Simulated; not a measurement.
# Yb4Au4Sb3As, PBE: a self-consistent calculation at fixed positions

Program: an electronic-structure code (development build), plane waves with its own PAW datasets. The cell is a crystal's, with a point defect. It was generated, and needn't be a real material.

## Input

Lengths are in Å, energies in eV and positions fractional. Keys for the starting density, mixing and convergence are left out.

```yaml
crystal:
  lattice:
    - [6.860689, 3.957425, -0.03127]
    - [-2.241439, 3.87869, -0.004486]
    - [4.527014, 0.01618, 8.147441]
  atoms:
    - { symbol: Yb, position: [0.384497, 0.633858, 0.246467] }
    - { symbol: Yb, position: [0.883885, 0.090807, 0.231495] }
    - { symbol: Yb, position: [0.116025, 0.886229, 0.752] }
    - { symbol: Yb, position: [0.626095, 0.379584, 0.74387] }
    - { symbol: Au, position: [0.163524, 0.496422, 0.029997] }
    - { symbol: Au, position: [0.651005, 0.017608, 0.042841] }
    - { symbol: Au, position: [0.080639, 0.312155, 0.542831] }
    - { symbol: Au, position: [0.551846, 0.754095, 0.555708] }
    - { symbol: Sb, position: [0.419302, 0.236705, 0.490884] }
    - { symbol: As, position: [0.920965, 0.721066, 0.495729] }
    - { symbol: Sb, position: [0.337623, 0.997014, 0.964333] }
    - { symbol: Sb, position: [0.806353, 0.493519, 0.974532] }
kpoints:
  mp_grid: { grid: [3, 4, 3], shift: [0.5, 0.0, 0.5] }
magnetization:
  spin_polarized: false
scf:
  occupations: { method: fermi_dirac }
  lower_state_search: "off"
hamiltonian:
  pseudopotentials: { kind: paw }
  xc: pbe
basis:
  ecutwfc: 420
```

## Result

- Free energy: -132094.5852 eV per cell, -11007.8821 eV per atom (its zero depends on the PAW datasets)
- Energy extrapolated to zero smearing: -132094.4255 eV per cell
- Valence electrons: 232
- k-points at the start of the run: 19
- Spin: not polarised

Electrons near each atom are the smooth valence density's integral over a sphere (radii in Å: Yb 1.40, Au 1.40, Sb 1.40, As 1.40). The spheres may overlap, only waves up to 11 Å⁻¹ are summed, and the values aren't ionic charges.

| Atom | Electrons |
|---|---|
| Yb 1 | 22.01 |
| Yb 2 | 21.98 |
| Yb 3 | 22.04 |
| Yb 4 | 22.06 |
| Au 5 | 18.03 |
| Au 6 | 18.11 |
| Au 7 | 18.02 |
| Au 8 | 17.99 |
| Sb 9 | 13.36 |
| As 10 | 14.06 |
| Sb 11 | 13.37 |
| Sb 12 | 13.42 |

Long-wave Fourier components of the smooth valence density, as its integral over the cell times exp(-iG·r), in electrons:

| h k l | d, Å | Re | Im |
|---|---|---|---|
| 0 0 1 | 8.161 | 2.47 | 7.01 |
| 1 0 0 | 7.148 | -3.45 | -1.32 |
| 1 0 1 | 7.103 | 0.14 | 3.76 |
| 1 0 -1 | 4.501 | -1.20 | 2.94 |
| 1 0 2 | 4.468 | 4.77 | -2.09 |
| 0 1 -1 | 4.322 | 5.78 | 0.74 |
| 0 1 0 | 4.318 | -2.71 | 2.99 |
| 0 0 2 | 4.080 | 16.7 | -25.7 |
| 2 0 1 | 3.960 | 19.0 | -2.26 |
| 1 -1 1 | 3.901 | 34.7 | 2.39 |
| 1 1 0 | 3.898 | 22.0 | 0.58 |
| 2 0 0 | 3.574 | 12.4 | -10.6 |
| 2 0 2 | 3.552 | -26.6 | -14.9 |
| 1 1 -1 | 3.525 | -10.0 | 9.18 |

This state isn't known to be the ground state.
